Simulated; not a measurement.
# CuBr2, r2SCAN: a self-consistent calculation at fixed positions

Program: an electronic-structure code (development build), plane waves with its own PAW datasets. The cell matches entry 8101226 of the Crystallography Open Database, at 1.050 times its volume per atom.

## Input

Lengths are in Å, energies in eV and positions fractional. Keys for the starting density, mixing and convergence are left out.

```yaml
crystal:
  lattice:
    - [3.6633586, 1.76531853, 0.0]
    - [3.6633586, -1.76531853, 0.0]
    - [3.53868571, 0.0, -6.22669338]
  atoms:
    - { symbol: Cu, position: [0.0, 0.0, 0.0] }
    - { symbol: Br, position: [0.72883, 0.72883, 0.76113] }
    - { symbol: Br, position: [0.27117, 0.27117, 0.23887] }
kpoints:
  mp_grid: { grid: [6, 6, 3], shift: [0.5, 0.5, 0.0] }
magnetization:
  spin_polarized: false
scf:
  occupations: { method: gaussian, width: 0.0896 }
hamiltonian:
  pseudopotentials: { kind: paw }
  xc: r2scan
basis:
  ecutwfc: 500
```

## Result

- Free energy: -12218.1070 eV per cell, -4072.7023 eV per atom (its zero depends on the PAW datasets)
- Energy extrapolated to zero smearing: -12218.0978 eV per cell
- Valence electrons: 33
- k-points at the start of the run: 33
- Spin: not polarised

Electrons near each atom are the smooth valence density's integral over a sphere (radii in Å: Cu 1.40, Br 1.40). The spheres may overlap, only waves up to 11 Å⁻¹ are summed, and the values aren't ionic charges.

| Atom | Electrons |
|---|---|
| Cu 1 | 18.35 |
| Br 2 | 6.08 |
| Br 3 | 6.08 |

Long-wave Fourier components of the smooth valence density, as its integral over the cell times exp(-iG·r), in electrons:

| h k l | d, Å | Re | Im |
|---|---|---|---|
| 0 0 1 | 6.227 | 18.4 | 0.00 |
| 1 1 1 | 3.663 | 17.1 | 0.00 |
| 1 1 0 | 3.185 | 8.81 | 0.00 |
| 1 1 2 | 3.130 | 20.7 | 0.00 |
| 0 0 2 | 3.113 | 8.75 | 0.00 |
| 0 1 0 | 3.088 | 13.9 | 0.00 |
| 1 0 0 | 3.088 | 13.9 | 0.00 |
| 0 1 1 | 3.075 | 8.71 | 0.00 |
| 1 0 1 | 3.075 | 8.71 | 0.00 |
| 0 1 -1 | 2.535 | 17.2 | 0.00 |
| 1 0 -1 | 2.535 | 17.2 | 0.00 |
| 0 1 2 | 2.514 | 13.2 | 0.00 |
| 1 0 2 | 2.514 | 13.2 | 0.00 |
| 1 1 -1 | 2.396 | 11.7 | 0.00 |

This state isn't known to be the ground state.
